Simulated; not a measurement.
# Se4Nb2Na2, PBEsol: a self-consistent calculation at fixed positions

Program: an electronic-structure code (development build), plane waves with its own PAW datasets. The cell is strained, with displaced atoms. It was generated, and needn't be a real material.

## Input

Lengths are in Å, energies in eV and positions fractional. Keys for the starting density, mixing and convergence are left out.

```yaml
crystal:
  lattice:
    - [1.771971, 3.069262, -0.011534]
    - [-1.763306, 3.064259, -0.008987]
    - [-0.01126, -0.052376, 15.67045]
  atoms:
    - { symbol: Se, position: [0.352778, 0.377291, 0.138282] }
    - { symbol: Se, position: [0.683702, 0.59761, 0.628092] }
    - { symbol: Se, position: [0.312223, 0.35321, 0.369106] }
    - { symbol: Se, position: [0.649057, 0.646167, 0.874312] }
    - { symbol: Nb, position: [0.946859, 0.021438, 0.266909] }
    - { symbol: Nb, position: [0.956177, 0.027006, 0.755932] }
    - { symbol: Na, position: [0.060897, 0.980694, 0.974383] }
    - { symbol: Na, position: [0.923833, 0.03904, 0.514122] }
kpoints:
  mp_grid: { grid: [6, 6, 2], shift: [0.0, 0.0, 0.5] }
magnetization:
  spin_polarized: false
scf:
  occupations: { method: cold, width: 0.0314 }
  lower_state_search: "off"
hamiltonian:
  pseudopotentials: { kind: paw }
  xc: pbesol
basis:
  ecutwfc: 420
```

## Result

- Free energy: -33645.0809 eV per cell, -4205.6351 eV per atom (its zero depends on the PAW datasets)
- Energy extrapolated to zero smearing: -33645.0807 eV per cell
- Valence electrons: 108
- k-points at the start of the run: 36
- Spin: not polarised

Electrons near each atom are the smooth valence density's integral over a sphere (radii in Å: Se 1.40, Nb 1.40, Na 1.40). The spheres may overlap, only waves up to 11 Å⁻¹ are summed, and the values aren't ionic charges.

| Atom | Electrons |
|---|---|
| Se 1 | 14.93 |
| Se 2 | 15.06 |
| Se 3 | 15.22 |
| Se 4 | 15.18 |
| Nb 5 | 11.19 |
| Nb 6 | 11.03 |
| Na 7 | 8.52 |
| Na 8 | 8.44 |

Long-wave Fourier components of the smooth valence density, as its integral over the cell times exp(-iG·r), in electrons:

| h k l | d, Å | Re | Im |
|---|---|---|---|
| 0 0 1 | 15.670 | -1.32 | 1.21 |
| 0 0 2 | 7.835 | -11.0 | 4.63 |
| 0 0 3 | 5.223 | 0.72 | 8.45 |
| 0 0 4 | 3.917 | -20.7 | 0.05 |
| 0 0 5 | 3.134 | -2.06 | 11.6 |
| 1 1 0 | 3.067 | 14.4 | 0.93 |
| 1 0 0 | 3.067 | 3.40 | 4.68 |
| 0 1 0 | 3.059 | -3.64 | -4.26 |
| 1 1 -1 | 3.013 | -29.4 | -5.86 |
| 1 0 -1 | 3.012 | 23.8 | -7.09 |
| 1 0 1 | 3.007 | -30.0 | -3.20 |
| 1 1 1 | 3.006 | 32.6 | 0.30 |
| 0 1 -1 | 3.004 | 23.1 | 4.05 |
| 0 1 1 | 3.001 | -21.9 | 6.49 |

This state isn't known to be the ground state.
